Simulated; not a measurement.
# Ba2PdO3, RPBE +U with spin-orbit coupling: a self-consistent calculation at fixed positions

Program: an electronic-structure code (development build), plane waves with its own PAW datasets. The cell is strained, with displaced atoms. It was generated, and needn't be a real material.

## Input

Lengths are in Å, energies in eV and positions fractional. Keys for the starting density, mixing and convergence are left out.

```yaml
crystal:
  lattice:
    - [0.122224, 0.004784, 3.828371]
    - [-0.031066, -4.00198, -0.005088]
    - [6.437946, 2.049365, -1.69921]
  atoms:
    - { symbol: Ba, position: [0.386982, 0.400518, 0.750558] }
    - { symbol: Ba, position: [0.688226, 0.630739, 0.31303] }
    - { symbol: Pd, position: [0.937114, 0.983538, 0.019067], spin: 1, spin_axis: [0.92411, 0.29417, -0.24391] }
    - { symbol: O, position: [0.044418, 0.486097, 0.017824] }
    - { symbol: O, position: [0.177041, 0.164894, 0.332624] }
    - { symbol: O, position: [0.782056, 0.85141, 0.696626] }
kpoints:
  mp_grid: { grid: [5, 5, 3], shift: [0.5, 0.5, 0.5] }
magnetization:
  noncollinear: true
  spin_orbit: true
scf:
  occupations: { method: methfessel_paxton, width: 0.0412 }
hamiltonian:
  pseudopotentials: { kind: paw_fr }
  xc: rpbe
  hubbard:
    projectors: all-electron-ortho-atomic
    sites: [{ species: Pd, l: d, u_eff: 3.76 }]
basis:
  ecutwfc: 420
```

## Result

- Free energy: -20620.0306 eV per cell, -3436.6718 eV per atom (its zero depends on the PAW datasets)
- Energy extrapolated to zero smearing: -20620.0306 eV per cell
- Valence electrons: 56
- k-points at the start of the run: 75
- Spin: spinor wavefunctions, with every site's spin moment under 0.01 μB

Electrons near each atom are the smooth valence density's integral over a sphere (radii in Å: Ba 1.40, Pd 1.40, O 0.95). The spheres may overlap, only waves up to 11 Å⁻¹ are summed, and the values aren't ionic charges.

| Atom | Electrons |
|---|---|
| Ba 1 | 7.53 |
| Ba 2 | 7.50 |
| Pd 3 | 17.59 |
| O 4 | 5.70 |
| O 5 | 5.61 |
| O 6 | 5.64 |

Eigenvalues of the Hubbard occupation matrices (spin and orbital together):

- Pd 3 4d: 0.54 0.54 0.96 0.96 0.98 0.98 0.99 0.99 0.99 0.99

Long-wave Fourier components of the smooth valence density, as its integral over the cell times exp(-iG·r), in electrons:

| h k l | d, Å | Re | Im |
|---|---|---|---|
| 0 0 1 | 6.473 | 14.1 | -1.55 |
| 0 1 -1 | 3.840 | 8.62 | 1.72 |
| 0 1 0 | 3.807 | 6.59 | 1.40 |
| 1 0 0 | 3.732 | 14.9 | 5.52 |
| 1 0 -1 | 3.603 | 17.1 | 7.47 |
| 0 0 2 | 3.236 | 3.50 | 0.06 |
| 1 0 1 | 2.958 | 11.7 | -1.48 |
| 0 1 -2 | 2.957 | 3.82 | 3.23 |
| 0 1 1 | 2.912 | 3.19 | -0.34 |
| 1 0 -2 | 2.774 | 10.3 | 4.55 |
| 1 -1 0 | 2.766 | 20.2 | 5.38 |
| 1 1 -1 | 2.762 | 18.5 | 7.28 |
| 1 -1 1 | 2.598 | -0.65 | 3.90 |
| 1 1 0 | 2.574 | -0.49 | 5.42 |

This state isn't known to be the ground state.
